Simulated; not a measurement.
# Br4Fe2S4, BLYP +U: a self-consistent calculation at fixed positions

Program: an electronic-structure code (development build), plane waves with its own PAW datasets. The cell is a known structure type with other elements put in, at an estimated volume. It was generated, and needn't be a real material.

## Input

Lengths are in Å, energies in eV and positions fractional. Keys for the starting density, mixing and convergence are left out.

```yaml
crystal:
  lattice:
    - [6.38116944, 0.0, 0.0]
    - [3.19058422, -5.6366318, 0.0]
    - [2.44462423, 0.0, -6.34858223]
  atoms:
    - { symbol: Br, position: [0.4291, 0.5846, 0.2347] }
    - { symbol: Br, position: [0.9863, 0.5846, 0.7653] }
    - { symbol: Br, position: [0.5709, 0.4154, 0.7653] }
    - { symbol: Br, position: [0.0137, 0.4154, 0.2347] }
    - { symbol: Fe, position: [0.1295, 0.741, 0.0] }
    - { symbol: Fe, position: [0.8705, 0.259, 0.0] }
    - { symbol: S, position: [0.8532, 0.0, 0.3242] }
    - { symbol: S, position: [0.1468, 0.0, 0.6758] }
    - { symbol: S, position: [0.6559, 0.0, 0.1477] }
    - { symbol: S, position: [0.3441, 0.0, 0.8523] }
  symmetry: { detect: false, time_reversal: true }
kpoints:
  mp_grid: { grid: [4, 3, 3], shift: [0.5, 0.5, 0.0] }
magnetization:
  spin_polarized: true
scf:
  occupations: { method: cold, width: 0.0699 }
  lower_state_search: "off"
hamiltonian:
  pseudopotentials: { kind: paw }
  xc: blyp
  hubbard:
    projectors: all-electron-ortho-atomic
    sites: [{ species: Fe, l: d, u_eff: 3.31 }]
basis:
  ecutwfc: 420
```

## Result

- Free energy: -23778.3787 eV per cell, -2377.8379 eV per atom (its zero depends on the PAW datasets)
- Energy extrapolated to zero smearing: -23778.3779 eV per cell
- Valence electrons: 84
- k-points at the start of the run: 18
- Spin: collinear
- Total spin moment of the cell: about 6.0 μB

Electrons near each atom are the smooth valence density's integral over a sphere (radii in Å: Br 1.40, Fe 1.40, S 1.32). The spheres may overlap, only waves up to 11 Å⁻¹ are summed, and the values aren't ionic charges. The spin moments are the program's own, from other spheres that don't overlap.

| Atom | Electrons | Spin moment, μB |
|---|---|---|
| Br 1 | 6.07 | -0.03 |
| Br 2 | 6.07 | -0.03 |
| Br 3 | 6.08 | -0.01 |
| Br 4 | 6.08 | -0.01 |
| Fe 5 | 15.23 | 3.51 |
| Fe 6 | 15.31 | 3.21 |
| S 7 | 5.33 | -0.11 |
| S 8 | 5.33 | -0.11 |
| S 9 | 5.34 | -0.11 |
| S 10 | 5.34 | -0.10 |

Long-wave Fourier components of the smooth valence density, as its integral over the cell times exp(-iG·r), in electrons:

| h k l | d, Å | Re | Im |
|---|---|---|---|
| 0 0 1 | 6.349 | 32.7 | 0.00 |
| 0 1 0 | 5.637 | -1.91 | -0.02 |
| 1 0 0 | 5.266 | 20.6 | 0.03 |
| 1 1 0 | 5.266 | 20.6 | -0.03 |
| 1 0 1 | 4.887 | 20.4 | 0.07 |
| 1 1 1 | 4.887 | 20.4 | -0.07 |
| 0 1 1 | 4.215 | -1.71 | -0.05 |
| 0 1 -1 | 4.215 | -1.71 | -0.05 |
| 1 0 -1 | 3.538 | 8.15 | 0.04 |
| 1 1 -1 | 3.538 | 8.15 | -0.04 |
| 1 0 2 | 3.206 | 14.7 | 0.08 |
| 1 1 2 | 3.206 | 14.7 | -0.08 |
| 1 -1 0 | 3.178 | -19.0 | 0.02 |
| 1 2 0 | 3.178 | -19.0 | -0.02 |

This state isn't known to be the ground state.
